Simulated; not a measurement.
# BaF6Cr, PBE: a self-consistent calculation at fixed positions

Program: an electronic-structure code (development build), plane waves with its own PAW datasets. The cell is strained, with displaced atoms. It was generated, and needn't be a real material.

## Input

Lengths are in Å, energies in eV and positions fractional. Keys for the starting density, mixing and convergence are left out.

```yaml
crystal:
  lattice:
    - [3.81386, 2.0589, 2.287945]
    - [-3.730953, 1.90141, 2.300297]
    - [-0.094937, -4.125272, 2.440805]
  atoms:
    - { symbol: Ba, position: [0.508771, 0.49801, 0.491319] }
    - { symbol: F, position: [0.251702, 0.883339, 0.250687] }
    - { symbol: F, position: [0.258465, 0.248632, 0.894881] }
    - { symbol: F, position: [0.897921, 0.262332, 0.241283] }
    - { symbol: F, position: [0.731086, 0.115471, 0.747437] }
    - { symbol: F, position: [0.09862, 0.747591, 0.729652] }
    - { symbol: F, position: [0.72146, 0.766326, 0.099507] }
    - { symbol: Cr, position: [0.980613, 0.008568, 0.979863] }
kpoints:
  mp_grid: { grid: [4, 4, 4], shift: [0.5, 0.0, 0.0] }
magnetization:
  spin_polarized: true
scf:
  occupations: { method: fermi_dirac }
hamiltonian:
  pseudopotentials: { kind: paw }
  xc: pbe
basis:
  ecutwfc: 420
```

## Result

- Free energy: -14184.4176 eV per cell, -1773.0522 eV per atom (its zero depends on the PAW datasets)
- Energy extrapolated to zero smearing: -14184.3520 eV per cell
- Valence electrons: 66
- k-points at the start of the run: 32
- Spin: collinear
- Total spin moment of the cell: about 2.0 μB

Electrons near each atom are the smooth valence density's integral over a sphere (radii in Å: Ba 1.40, F 0.96, Cr 1.40). The spheres may overlap, only waves up to 11 Å⁻¹ are summed, and the values aren't ionic charges. The spin moments are the program's own, from other spheres that don't overlap.

| Atom | Electrons | Spin moment, μB |
|---|---|---|
| Ba 1 | 7.32 | 0.00 |
| F 2 | 6.70 | 0.00 |
| F 3 | 6.78 | 0.01 |
| F 4 | 6.73 | 0.02 |
| F 5 | 6.77 | 0.03 |
| F 6 | 6.70 | 0.01 |
| F 7 | 6.78 | 0.01 |
| Cr 8 | 15.99 | 1.47 |

Long-wave Fourier components of the smooth valence density, as its integral over the cell times exp(-iG·r), in electrons:

| h k l | d, Å | Re | Im |
|---|---|---|---|
| 1 0 0 | 4.723 | 13.2 | 1.61 |
| 0 0 1 | 4.716 | 14.8 | 1.17 |
| 0 1 0 | 4.634 | 14.9 | -0.59 |
| 1 -1 0 | 3.770 | 10.5 | 1.97 |
| 1 0 -1 | 3.644 | 11.1 | 0.23 |
| 0 1 -1 | 3.515 | 11.5 | -2.93 |
| 0 1 1 | 3.129 | 16.4 | 0.09 |
| 1 0 1 | 3.097 | 13.3 | 2.72 |
| 1 -1 -1 | 2.995 | 12.6 | 2.30 |
| 1 1 0 | 2.982 | 14.4 | 0.54 |
| 1 -1 1 | 2.896 | 15.9 | 4.71 |
| 1 1 -1 | 2.749 | 14.3 | -0.73 |
| 2 0 0 | 2.361 | -5.96 | -0.42 |
| 0 0 2 | 2.358 | -6.50 | 0.43 |

This state isn't known to be the ground state.
